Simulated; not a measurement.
# Ge2Ba2Ti2, PBE: a self-consistent calculation at fixed positions

Program: an electronic-structure code (development build), plane waves with its own PAW datasets. The cell is a known structure type with other elements put in, at an estimated volume. It was generated, and needn't be a real material.

## Input

Lengths are in Å, energies in eV and positions fractional. Keys for the starting density, mixing and convergence are left out.

```yaml
crystal:
  lattice:
    - [4.238646, 0.0, 0.0]
    - [0.0, 4.238646, 0.0]
    - [0.0, 0.0, 7.977945]
  atoms:
    - { symbol: Ge, position: [0.25, 0.25, 0.253] }
    - { symbol: Ge, position: [0.75, 0.75, 0.747] }
    - { symbol: Ba, position: [0.25, 0.25, 0.658] }
    - { symbol: Ba, position: [0.75, 0.75, 0.342] }
    - { symbol: Ti, position: [0.75, 0.25, 0.0] }
    - { symbol: Ti, position: [0.25, 0.75, 0.0] }
kpoints:
  mp_grid: { grid: [4, 4, 3], shift: [0.0, 0.0, 0.5] }
magnetization:
  spin_polarized: false
scf:
  occupations: { method: cold, width: 0.0452 }
  lower_state_search: "off"
hamiltonian:
  pseudopotentials: { kind: paw }
  xc: pbe
basis:
  ecutwfc: 420
```

## Result

- Free energy: -25488.8516 eV per cell, -4248.1419 eV per atom (its zero depends on the PAW datasets)
- Energy extrapolated to zero smearing: -25488.8514 eV per cell
- Valence electrons: 72
- k-points at the start of the run: 12
- Spin: not polarised

Electrons near each atom are the smooth valence density's integral over a sphere (radii in Å: Ge 1.40, Ba 1.40, Ti 1.40). The spheres may overlap, only waves up to 11 Å⁻¹ are summed, and the values aren't ionic charges.

| Atom | Electrons |
|---|---|
| Ge 1 | 13.09 |
| Ge 2 | 13.09 |
| Ba 3 | 7.55 |
| Ba 4 | 7.55 |
| Ti 5 | 10.66 |
| Ti 6 | 10.66 |

Long-wave Fourier components of the smooth valence density, as its integral over the cell times exp(-iG·r), in electrons:

| h k l | d, Å | Re | Im |
|---|---|---|---|
| 0 0 1 | 7.978 | 12.5 | 0.00 |
| 0 0 2 | 3.989 | -9.22 | 0.00 |
| 0 1 1 | 3.743 | -13.7 | 0.00 |
| 0 1 -1 | 3.743 | 13.7 | 0.00 |
| 1 0 1 | 3.743 | -13.7 | 0.00 |
| 1 0 -1 | 3.743 | 13.7 | 0.00 |
| 1 1 0 | 2.997 | -11.9 | 0.00 |
| 1 -1 0 | 2.997 | 11.9 | 0.00 |
| 0 1 2 | 2.905 | -5.13 | 0.00 |
| 0 1 -2 | 2.905 | 5.13 | 0.00 |
| 1 0 2 | 2.905 | -5.13 | 0.00 |
| 1 0 -2 | 2.905 | 5.13 | 0.00 |
| 1 1 1 | 2.806 | 17.5 | 0.00 |
| 1 1 -1 | 2.806 | 17.5 | 0.00 |

This state isn't known to be the ground state.
